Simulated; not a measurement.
# AlN2C2S2, ωPBEh: a self-consistent calculation at fixed positions

Program: an electronic-structure code (development build), plane waves with its own PAW datasets. The cell is a known structure type with other elements put in, then strained and with its atoms displaced. It was generated, and needn't be a real material.

## Input

Lengths are in Å, energies in eV and positions fractional. Keys for the starting density, mixing and convergence are left out.

```yaml
crystal:
  lattice:
    - [-0.08404, 3.613967, 0.051228]
    - [5.401068, -1.928983, 0.106477]
    - [1.743511, -0.126248, -5.873149]
  atoms:
    - { symbol: Al, position: [0.00361, 0.001734, 0.998803] }
    - { symbol: "N", position: [0.869374, 0.736738, 0.826077] }
    - { symbol: "N", position: [0.134514, 0.265144, 0.17277] }
    - { symbol: C, position: [0.756421, 0.52242, 0.795411] }
    - { symbol: C, position: [0.237037, 0.472488, 0.209437] }
    - { symbol: S, position: [0.619729, 0.241727, 0.742952] }
    - { symbol: S, position: [0.371787, 0.754785, 0.251933] }
kpoints:
  mp_grid: { grid: [4, 2, 2], shift: [0, 0, 0] }
magnetization:
  spin_polarized: false
scf:
  occupations: { method: fermi_dirac }
hamiltonian:
  pseudopotentials: { kind: paw }
  xc: wpbeh
basis:
  ecutwfc: 420
```

## Result

The hybrid ran on the mesh above. Its free energy and density were then corrected to a 5×4×3 mesh, by adding the change that a PBE run showed between the two meshes.

- Free energy: -3613.6138 eV per cell, -516.2305 eV per atom (its zero depends on the PAW datasets)
- Valence electrons: 33
- k-points at the start of the run: 12
- Spin: not polarised

Electrons near each atom are the smooth valence density's integral over a sphere (radii in Å: Al 1.40, N 1.02, C 1.06, S 1.32). The spheres may overlap, only waves up to 11 Å⁻¹ are summed, and the values aren't ionic charges.

| Atom | Electrons |
|---|---|
| Al 1 | 2.43 |
| N 2 | 5.31 |
| N 3 | 5.36 |
| C 4 | 4.73 |
| C 5 | 4.83 |
| S 6 | 5.78 |
| S 7 | 5.81 |

Long-wave Fourier components of the smooth valence density, as its integral over the cell times exp(-iG·r), in electrons:

| h k l | d, Å | Re | Im |
|---|---|---|---|
| 0 0 1 | 5.912 | 7.57 | 0.00 |
| 0 1 0 | 5.173 | -5.14 | -0.09 |
| 0 1 1 | 4.518 | -0.78 | 0.23 |
| 0 1 -1 | 3.471 | 0.14 | -0.07 |
| 1 -1 0 | 3.447 | 1.68 | -0.10 |
| 1 0 0 | 3.371 | 1.59 | -0.20 |
| 1 -1 -1 | 3.140 | -9.85 | -0.07 |
| 1 0 1 | 3.002 | -9.56 | -0.17 |
| 0 0 2 | 2.956 | -12.0 | -0.07 |
| 0 1 2 | 2.913 | -1.79 | -0.05 |
| 1 0 -1 | 2.859 | 14.1 | 0.07 |
| 1 -1 1 | 2.839 | 13.8 | 0.04 |
| 0 2 1 | 2.634 | 0.94 | 0.07 |
| 0 2 0 | 2.586 | -6.25 | 0.09 |

This state isn't known to be the ground state.
